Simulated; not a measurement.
# V4Zr2, PBE0: a self-consistent calculation at fixed positions

Program: an electronic-structure code (development build), plane waves with its own PAW datasets. The cell is strained, with displaced atoms. It was generated, and needn't be a real material.

## Input

Lengths are in Å, energies in eV and positions fractional. Keys for the starting density, mixing and convergence are left out.

```yaml
crystal:
  lattice:
    - [0.005531, 3.661219, 3.831264]
    - [3.687918, 0.032237, 3.804558]
    - [3.755305, 3.7019, -0.03515]
  atoms:
    - { symbol: V, position: [0.627316, 0.61541, 0.621108] }
    - { symbol: V, position: [0.141806, 0.622667, 0.613794] }
    - { symbol: V, position: [0.610986, 0.644761, 0.127842] }
    - { symbol: V, position: [0.632133, 0.132446, 0.618387] }
    - { symbol: Zr, position: [0.992978, 0.00452, 0.999988] }
    - { symbol: Zr, position: [0.248929, 0.248322, 0.245432] }
kpoints:
  mp_grid: { grid: [3, 3, 3], shift: [0, 0, 0] }
magnetization:
  spin_polarized: false
scf:
  occupations: { method: fermi_dirac }
hamiltonian:
  pseudopotentials: { kind: paw }
  xc: pbe0
basis:
  ecutwfc: 420
```

## Result

The hybrid ran on the mesh above. Its free energy and density were then corrected to a 4×4×4 mesh, by adding the change that a PBE run showed between the two meshes.

- Free energy: -20014.7351 eV per cell, -3335.7892 eV per atom (its zero depends on the PAW datasets)
- Valence electrons: 76
- k-points at the start of the run: 14
- Spin: not polarised

Electrons near each atom are the smooth valence density's integral over a sphere (radii in Å: V 1.40, Zr 1.40). The spheres may overlap, only waves up to 11 Å⁻¹ are summed, and the values aren't ionic charges.

| Atom | Electrons |
|---|---|
| V 1 | 12.30 |
| V 2 | 12.31 |
| V 3 | 12.29 |
| V 4 | 12.32 |
| Zr 5 | 9.96 |
| Zr 6 | 9.97 |

Long-wave Fourier components of the smooth valence density, as its integral over the cell times exp(-iG·r), in electrons:

| h k l | d, Å | Re | Im |
|---|---|---|---|
| 0 0 1 | 4.372 | -7.20 | 5.15 |
| 1 1 1 | 4.319 | -8.14 | -4.73 |
| 1 0 0 | 4.307 | -7.26 | 5.69 |
| 0 1 0 | 4.267 | -6.14 | 6.02 |
| 1 1 0 | 3.835 | 1.92 | -0.09 |
| 0 1 1 | 3.718 | 3.11 | -0.54 |
| 1 0 1 | 3.665 | -0.28 | 0.03 |
| 1 0 -1 | 2.692 | 10.3 | -0.32 |
| 0 1 -1 | 2.652 | 10.1 | 1.07 |
| 1 2 1 | 2.648 | 10.0 | -1.40 |
| 2 1 1 | 2.647 | 10.0 | 0.62 |
| 1 1 2 | 2.636 | 10.0 | 0.58 |
| 1 -1 0 | 2.585 | 9.56 | 2.18 |
| 1 1 -1 | 2.312 | 11.6 | -14.7 |

This state isn't known to be the ground state.
